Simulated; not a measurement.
# Fe8P15, a composed functional: a self-consistent calculation at fixed positions

Program: an electronic-structure code (development build), plane waves with its own PAW datasets. The cell is a crystal's, with a point defect. It was generated, and needn't be a real material.

## Input

Lengths are in Å, energies in eV and positions fractional. Keys for the starting density, mixing and convergence are left out.

```yaml
crystal:
  lattice:
    - [4.992299, -0.145312, -5.551362]
    - [-0.060483, 5.704957, 2.869074]
    - [4.974504, 0.045326, 5.53513]
  atoms:
    - { symbol: Fe, position: [0.995149, 0.992922, 0.004009] }
    - { symbol: Fe, position: [0.497585, 0.999198, 0.495605] }
    - { symbol: Fe, position: [0.248031, 0.001305, 0.754766] }
    - { symbol: Fe, position: [0.749894, 0.998582, 0.255047] }
    - { symbol: Fe, position: [0.250971, 0.501745, 0.258476] }
    - { symbol: Fe, position: [0.007312, 0.503222, 0.502487] }
    - { symbol: Fe, position: [0.754895, 0.498438, 0.750429] }
    - { symbol: Fe, position: [0.499278, 0.496366, 0.992932] }
    - { symbol: P, position: [0.427568, 0.359221, 0.750192] }
    - { symbol: P, position: [0.184304, 0.359866, 0.001722] }
    - { symbol: P, position: [0.929036, 0.352948, 0.263804] }
    - { symbol: P, position: [0.681878, 0.351299, 0.505964] }
    - { symbol: P, position: [0.319443, 0.646353, 0.489451] }
    - { symbol: P, position: [0.067294, 0.636268, 0.746108] }
    - { symbol: P, position: [0.817328, 0.64116, 0.994344] }
    - { symbol: P, position: [0.571316, 0.638439, 0.246092] }
    - { symbol: P, position: [0.250297, 0.147563, 0.432108] }
    - { symbol: P, position: [0.746269, 0.142725, 0.926224] }
    - { symbol: P, position: [0.501717, 0.1468, 0.177545] }
    - { symbol: P, position: [0.501142, 0.860067, 0.82223] }
    - { symbol: P, position: [0.239671, 0.861475, 0.067096] }
    - { symbol: P, position: [0.990782, 0.855498, 0.313336] }
    - { symbol: P, position: [0.742626, 0.866607, 0.562586] }
kpoints:
  mp_grid: { grid: [3, 3, 3], shift: [0.5, 0.0, 0.0] }
magnetization:
  spin_polarized: false
scf:
  occupations: { method: fermi_dirac, width: 0.1344 }
  lower_state_search: "off"
hamiltonian:
  pseudopotentials: { kind: paw }
  xc: { exchange: rpw86, correlation: pbe }
basis:
  ecutwfc: 420
```

## Result

- Free energy: -47582.0556 eV per cell, -2068.7850 eV per atom (its zero depends on the PAW datasets)
- Energy extrapolated to zero smearing: -47581.7494 eV per cell
- Valence electrons: 203
- k-points at the start of the run: 14
- Spin: not polarised

Electrons near each atom are the smooth valence density's integral over a sphere (radii in Å: Fe 1.40, P 1.39). The spheres may overlap, only waves up to 11 Å⁻¹ are summed, and the values aren't ionic charges.

| Atom | Electrons |
|---|---|
| Fe 1 | 16.50 |
| Fe 2 | 16.74 |
| Fe 3 | 16.43 |
| Fe 4 | 16.75 |
| Fe 5 | 16.75 |
| Fe 6 | 16.49 |
| Fe 7 | 16.72 |
| Fe 8 | 16.81 |
| P 9 | 4.90 |
| P 10 | 4.82 |
| P 11 | 4.88 |
| P 12 | 4.86 |
| P 13 | 5.05 |
| P 14 | 4.94 |
| P 15 | 4.90 |
| P 16 | 4.83 |
| P 17 | 4.79 |
| P 18 | 4.83 |
| P 19 | 4.85 |
| P 20 | 4.81 |
| P 21 | 4.90 |
| P 22 | 4.87 |
| P 23 | 4.70 |

Long-wave Fourier components of the smooth valence density, as its integral over the cell times exp(-iG·r), in electrons:

| h k l | d, Å | Re | Im |
|---|---|---|---|
| 0 0 1 | 7.016 | 0.82 | -3.65 |
| 1 0 0 | 6.973 | -3.68 | -0.23 |
| 0 1 0 | 5.654 | -2.24 | 3.08 |
| 1 -1 0 | 5.391 | -2.46 | -2.86 |
| 0 1 1 | 5.303 | 0.09 | -4.40 |
| 1 -1 -1 | 5.045 | -0.88 | 0.38 |
| 1 0 1 | 4.983 | 1.22 | -1.96 |
| 1 0 -1 | 4.909 | 1.24 | 3.81 |
| 0 1 -1 | 3.845 | 2.45 | 2.34 |
| 1 1 0 | 3.799 | -1.79 | 4.43 |
| 1 -1 1 | 3.776 | 95.2 | -3.79 |
| 1 1 1 | 3.702 | 90.6 | -3.09 |
| 2 -1 0 | 3.565 | -1.71 | -2.07 |
| 0 1 2 | 3.525 | 2.57 | -0.21 |

This state isn't known to be the ground state.
